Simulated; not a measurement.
# LaSn2O4I, PBEsol: a self-consistent calculation at fixed positions

Program: an electronic-structure code (development build), plane waves with its own PAW datasets. The cell is a known structure type with other elements put in, at an estimated volume. It was generated, and needn't be a real material.

## Input

Lengths are in Å, energies in eV and positions fractional. Keys for the starting density, mixing and convergence are left out.

```yaml
crystal:
  lattice:
    - [3.888385, 0.0, 0.0]
    - [0.0, 3.888385, 0.0]
    - [0.0, 0.0, 9.384216]
  atoms:
    - { symbol: La, position: [0.0, 0.0, 0.0] }
    - { symbol: Sn, position: [0.5, 0.5, 0.7344] }
    - { symbol: Sn, position: [0.5, 0.5, 0.2656] }
    - { symbol: O, position: [0.5, 0.0, 0.847] }
    - { symbol: O, position: [0.0, 0.5, 0.847] }
    - { symbol: O, position: [0.5, 0.0, 0.153] }
    - { symbol: O, position: [0.0, 0.5, 0.153] }
    - { symbol: I, position: [0.0, 0.0, 0.5] }
kpoints:
  mp_grid: { grid: [5, 5, 2], shift: [0.5, 0.5, 0.0] }
magnetization:
  spin_polarized: false
scf:
  occupations: { method: fermi_dirac }
  lower_state_search: "off"
hamiltonian:
  pseudopotentials: { kind: paw }
  xc: pbesol
basis:
  ecutwfc: 420
```

## Result

- Free energy: -27740.7998 eV per cell, -3467.6000 eV per atom (its zero depends on the PAW datasets)
- Energy extrapolated to zero smearing: -27740.7586 eV per cell
- Valence electrons: 80
- k-points at the start of the run: 12
- Spin: not polarised

Electrons near each atom are the smooth valence density's integral over a sphere (radii in Å: La 1.40, Sn 1.40, O 0.95, I 1.40). The spheres may overlap, only waves up to 11 Å⁻¹ are summed, and the values aren't ionic charges.

| Atom | Electrons |
|---|---|
| La 1 | 8.41 |
| Sn 2 | 12.14 |
| Sn 3 | 12.14 |
| O 4 | 5.65 |
| O 5 | 5.65 |
| O 6 | 5.65 |
| O 7 | 5.65 |
| I 8 | 15.01 |

Long-wave Fourier components of the smooth valence density, as its integral over the cell times exp(-iG·r), in electrons:

| h k l | d, Å | Re | Im |
|---|---|---|---|
| 0 0 1 | 9.384 | 4.64 | 0.00 |
| 0 0 2 | 4.692 | -8.09 | 0.00 |
| 0 1 0 | 3.888 | -1.25 | 0.00 |
| 1 0 0 | 3.888 | -1.25 | 0.00 |
| 0 1 1 | 3.592 | -4.27 | 0.00 |
| 0 1 -1 | 3.592 | -4.27 | 0.00 |
| 1 0 1 | 3.592 | -4.27 | 0.00 |
| 1 0 -1 | 3.592 | -4.27 | 0.00 |
| 0 0 3 | 3.128 | -19.1 | 0.00 |
| 0 1 2 | 2.994 | 30.0 | 0.00 |
| 0 1 -2 | 2.994 | 30.0 | 0.00 |
| 1 0 2 | 2.994 | 30.0 | 0.00 |
| 1 0 -2 | 2.994 | 30.0 | 0.00 |
| 1 1 0 | 2.749 | 10.8 | 0.00 |

This state isn't known to be the ground state.
